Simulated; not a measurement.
# Nd2Co2SiC, PBE: a self-consistent calculation at fixed positions

Program: an electronic-structure code (development build), plane waves with its own PAW datasets. The cell matches entry 4338729 of the Crystallography Open Database, at 1.032 times its volume per atom.

## Input

Lengths are in Å, energies in eV and positions fractional. Keys for the starting density, mixing and convergence are left out.

```yaml
crystal:
  lattice:
    - [-2.010006, 3.07918, 4.498513]
    - [4.020012, 0.0, 0.0]
    - [2.010006, 3.07918, -4.498513]
  atoms:
    - { symbol: Nd, position: [0.30941, 0.80941, 0.69059] }
    - { symbol: Nd, position: [0.69059, 0.19059, 0.30941] }
    - { symbol: Co, position: [0.7949, 0.5, 0.7949] }
    - { symbol: Co, position: [0.2051, 0.5, 0.2051] }
    - { symbol: Si, position: [0.0, 0.0, 0.0] }
    - { symbol: C, position: [0.5, 0.5, 0.5] }
kpoints:
  mp_grid: { grid: [4, 5, 4], shift: [0.5, 0.0, 0.5] }
magnetization:
  spin_polarized: false
scf:
  occupations: { method: fermi_dirac }
  lower_state_search: "off"
hamiltonian:
  pseudopotentials: { kind: paw }
  xc: pbe
basis:
  ecutwfc: 420
```

## Result

- Free energy: -25800.6548 eV per cell, -4300.1091 eV per atom (its zero depends on the PAW datasets)
- Energy extrapolated to zero smearing: -25800.0239 eV per cell
- Valence electrons: 70
- k-points at the start of the run: 26
- Spin: not polarised

Electrons near each atom are the smooth valence density's integral over a sphere (radii in Å: Nd 1.40, Co 1.39, Si 1.40, C 1.06). The spheres may overlap, only waves up to 11 Å⁻¹ are summed, and the values aren't ionic charges.

| Atom | Electrons |
|---|---|
| Nd 1 | 11.52 |
| Nd 2 | 11.52 |
| Co 3 | 17.16 |
| Co 4 | 17.16 |
| Si 5 | 3.42 |
| C 6 | 3.90 |

Long-wave Fourier components of the smooth valence density, as its integral over the cell times exp(-iG·r), in electrons:

| h k l | d, Å | Re | Im |
|---|---|---|---|
| 0 0 1 | 5.082 | 0.15 | 0.00 |
| 1 0 0 | 5.082 | 0.15 | 0.00 |
| 1 0 -1 | 4.498 | 21.0 | 0.00 |
| 0 1 0 | 3.670 | -22.8 | 0.00 |
| 1 -1 -1 | 3.670 | -22.8 | 0.00 |
| 0 1 1 | 3.366 | -18.3 | 0.00 |
| 1 -1 0 | 3.366 | -18.3 | 0.00 |
| 1 0 1 | 3.079 | -4.47 | 0.00 |
| 1 0 -2 | 2.696 | 15.4 | 0.00 |
| 2 0 -1 | 2.696 | 15.4 | 0.00 |
| 0 1 -1 | 2.695 | 4.52 | 0.00 |
| 1 1 0 | 2.695 | 4.52 | 0.00 |
| 1 -1 -2 | 2.695 | 4.52 | 0.00 |
| 2 -1 -1 | 2.695 | 4.52 | 0.00 |

This state isn't known to be the ground state.
